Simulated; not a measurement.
# Sb4Al2Hg, a composed functional: a self-consistent calculation at fixed positions

Program: an electronic-structure code (development build), plane waves with its own PAW datasets. The cell is a known structure type with other elements put in, at an estimated volume, with no exact symmetry. It was generated, and needn't be a real material.

## Input

Lengths are in Å, energies in eV and positions fractional. Keys for the starting density, mixing and convergence are left out.

```yaml
crystal:
  lattice:
    - [0.04441646, 5.95906479, 0.01411648]
    - [5.92294163, 0.04441646, 0.04753314]
    - [2.93951212, 2.98862431, -5.55241144]
  atoms:
    - { symbol: Sb, position: [0.3995, 0.385706, 0.738249] }
    - { symbol: Sb, position: [0.564154, 0.136307, 0.263257] }
    - { symbol: Sb, position: [0.870755, 0.866389, 0.734431] }
    - { symbol: Sb, position: [0.151295, 0.621208, 0.257345] }
    - { symbol: Al, position: [0.72693, 0.228512, 0.512987] }
    - { symbol: Al, position: [0.531637, 0.48569, 0.991006] }
    - { symbol: Hg, position: [0.958578, 0.974362, 0.024823] }
kpoints:
  mp_grid: { grid: [4, 4, 3], shift: [0.0, 0.0, 0.5] }
magnetization:
  spin_polarized: false
scf:
  occupations: { method: fermi_dirac, width: 0.0431 }
  lower_state_search: "off"
hamiltonian:
  pseudopotentials: { kind: paw }
  xc:
    exchange: { pbe: { weight: 1.0, kappa: 0.642, mu: 0.1399 } }
    correlation: pbe
basis:
  ecutwfc: 420
```

## Result

- Free energy: -40369.2533 eV per cell, -5767.0362 eV per atom (its zero depends on the PAW datasets)
- Energy extrapolated to zero smearing: -40369.2390 eV per cell
- Valence electrons: 86
- k-points at the start of the run: 26
- Spin: not polarised

Electrons near each atom are the smooth valence density's integral over a sphere (radii in Å: Sb 1.40, Al 1.40, Hg 1.40). The spheres may overlap, only waves up to 11 Å⁻¹ are summed, and the values aren't ionic charges.

| Atom | Electrons |
|---|---|
| Sb 1 | 13.23 |
| Sb 2 | 13.37 |
| Sb 3 | 13.28 |
| Sb 4 | 13.10 |
| Al 5 | 2.40 |
| Al 6 | 2.70 |
| Hg 7 | 18.77 |

Long-wave Fourier components of the smooth valence density, as its integral over the cell times exp(-iG·r), in electrons:

| h k l | d, Å | Re | Im |
|---|---|---|---|
| 0 0 1 | 5.583 | 13.2 | -2.45 |
| 1 0 0 | 5.267 | 8.70 | 2.91 |
| 0 1 0 | 5.266 | 13.3 | 1.05 |
| 1 0 1 | 5.247 | 8.89 | 2.68 |
| 0 1 1 | 5.197 | 12.8 | 1.40 |
| 1 1 1 | 4.232 | 14.8 | 3.84 |
| 1 -1 0 | 4.169 | 16.5 | -2.90 |
| 1 1 0 | 3.396 | 13.8 | 43.9 |
| 1 -1 1 | 3.353 | 13.2 | 36.7 |
| 1 1 2 | 3.349 | 16.1 | -36.3 |
| 1 -1 -1 | 3.328 | 15.3 | -33.5 |
| 0 1 -1 | 3.174 | 12.7 | 4.89 |
| 1 0 -1 | 3.163 | 16.9 | 2.59 |
| 1 0 2 | 3.150 | 17.1 | 1.66 |

This state isn't known to be the ground state.
